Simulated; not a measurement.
# Au4MnGa2, PBE: a self-consistent calculation at fixed positions

Program: an electronic-structure code (development build), plane waves with its own PAW datasets. The cell is a known structure type with other elements put in, then strained and with its atoms displaced. It was generated, and needn't be a real material.

## Input

Lengths are in Å, energies in eV and positions fractional. Keys for the starting density, mixing and convergence are left out.

```yaml
crystal:
  lattice:
    - [-0.009728, 5.414197, -0.003866]
    - [5.207666, -0.009728, -0.053634]
    - [2.649806, 2.705899, -5.074768]
  atoms:
    - { symbol: Au, position: [0.375285, 0.346839, 0.764414] }
    - { symbol: Au, position: [0.698068, 0.119895, 0.219212] }
    - { symbol: Au, position: [0.866677, 0.859508, 0.723281] }
    - { symbol: Au, position: [0.115742, 0.599425, 0.231465] }
    - { symbol: Mn, position: [0.215824, 0.721166, 0.524192] }
    - { symbol: Ga, position: [0.723515, 0.242427, 0.506833] }
    - { symbol: Ga, position: [0.004791, 0.013407, 0.967519] }
kpoints:
  mp_grid: { grid: [4, 4, 4], shift: [0.5, 0.5, 0.5] }
magnetization:
  spin_polarized: false
scf:
  occupations: { method: fermi_dirac }
  lower_state_search: "off"
hamiltonian:
  pseudopotentials: { kind: paw }
  xc: pbe
basis:
  ecutwfc: 420
```

## Result

- Free energy: -64052.8081 eV per cell, -9150.4012 eV per atom (its zero depends on the PAW datasets)
- Energy extrapolated to zero smearing: -64052.6800 eV per cell
- Valence electrons: 117
- k-points at the start of the run: 32
- Spin: not polarised

Electrons near each atom are the smooth valence density's integral over a sphere (radii in Å: Au 1.40, Mn 1.40, Ga 1.40). The spheres may overlap, only waves up to 11 Å⁻¹ are summed, and the values aren't ionic charges.

| Atom | Electrons |
|---|---|
| Au 1 | 18.30 |
| Au 2 | 18.29 |
| Au 3 | 18.24 |
| Au 4 | 18.01 |
| Mn 5 | 15.02 |
| Ga 6 | 13.35 |
| Ga 7 | 13.59 |

Long-wave Fourier components of the smooth valence density, as its integral over the cell times exp(-iG·r), in electrons:

| h k l | d, Å | Re | Im |
|---|---|---|---|
| 0 0 1 | 5.045 | -9.41 | 4.76 |
| 1 0 1 | 4.774 | 12.8 | -4.89 |
| 1 0 0 | 4.768 | 17.9 | 3.02 |
| 0 1 1 | 4.666 | 8.92 | -2.29 |
| 0 1 0 | 4.589 | 8.80 | -1.64 |
| 1 -1 0 | 3.760 | -10.2 | 3.79 |
| 1 1 1 | 3.746 | -11.5 | -7.76 |
| 1 -1 -1 | 3.035 | 14.7 | -41.9 |
| 1 1 2 | 3.030 | 38.3 | -39.9 |
| 1 -1 1 | 2.995 | 33.0 | 47.3 |
| 1 1 0 | 2.985 | 25.8 | 49.7 |
| 1 0 2 | 2.859 | 8.90 | -5.02 |
| 1 0 -1 | 2.855 | 2.30 | 3.14 |
| 0 1 2 | 2.852 | 13.1 | 1.06 |

This state isn't known to be the ground state.
